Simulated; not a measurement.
# B2Ru3Er, a composed functional: a self-consistent calculation at fixed positions

Program: an electronic-structure code (development build), plane waves with its own PAW datasets. The cell is strained, with displaced atoms. It was generated, and needn't be a real material.

## Input

Lengths are in Å, energies in eV and positions fractional. Keys for the starting density, mixing and convergence are left out.

```yaml
crystal:
  lattice:
    - [2.675116, 4.761303, 0.009956]
    - [-2.797037, 4.831694, 0.063719]
    - [-0.029669, 0.023474, 3.149896]
  atoms:
    - { symbol: B, position: [0.334276, 0.297621, 0.999934] }
    - { symbol: B, position: [0.67726, 0.638839, 0.990888] }
    - { symbol: Ru, position: [0.496409, 0.508665, 0.476901] }
    - { symbol: Ru, position: [0.477811, 0.989474, 0.574549] }
    - { symbol: Ru, position: [0.030338, 0.44405, 0.557073] }
    - { symbol: Er, position: [0.031661, 0.963609, 0.014251] }
kpoints:
  mp_grid: { grid: [4, 4, 6], shift: [0.0, 0.5, 0.0] }
magnetization:
  spin_polarized: false
scf:
  occupations: { method: fermi_dirac }
  lower_state_search: "off"
hamiltonian:
  pseudopotentials: { kind: paw }
  xc:
    exchange: { pbe: { weight: 1.0, kappa: 1.094, mu: 0.1959 } }
    correlation: lyp
basis:
  ecutwfc: 420
```

## Result

- Free energy: -29949.4864 eV per cell, -4991.5811 eV per atom (its zero depends on the PAW datasets)
- Energy extrapolated to zero smearing: -29949.1821 eV per cell
- Valence electrons: 76
- k-points at the start of the run: 48
- Spin: not polarised

Electrons near each atom are the smooth valence density's integral over a sphere (radii in Å: B 1.15, Ru 1.40, Er 1.40). The spheres may overlap, only waves up to 11 Å⁻¹ are summed, and the values aren't ionic charges.

| Atom | Electrons |
|---|---|
| B 1 | 3.21 |
| B 2 | 3.06 |
| Ru 3 | 15.37 |
| Ru 4 | 15.55 |
| Ru 5 | 15.56 |
| Er 6 | 20.10 |

Long-wave Fourier components of the smooth valence density, as its integral over the cell times exp(-iG·r), in electrons:

| h k l | d, Å | Re | Im |
|---|---|---|---|
| 0 1 0 | 4.804 | 3.48 | 0.81 |
| 1 1 0 | 4.795 | 3.29 | -5.02 |
| 1 0 0 | 4.700 | 2.68 | -8.06 |
| 0 0 1 | 3.149 | -10.4 | 5.47 |
| 1 2 0 | 2.791 | 5.73 | 7.21 |
| 1 -1 0 | 2.735 | 7.01 | -1.61 |
| 2 1 0 | 2.730 | 6.29 | 1.38 |
| 0 1 1 | 2.663 | 21.4 | 5.68 |
| 1 1 1 | 2.650 | 20.2 | -5.96 |
| 1 0 -1 | 2.627 | 19.1 | 1.02 |
| 1 1 -1 | 2.615 | 17.4 | 12.4 |
| 1 0 1 | 2.605 | 20.6 | -0.64 |
| 0 1 -1 | 2.605 | 18.8 | 3.45 |
| 0 2 0 | 2.402 | 30.9 | 10.1 |

This state isn't known to be the ground state.
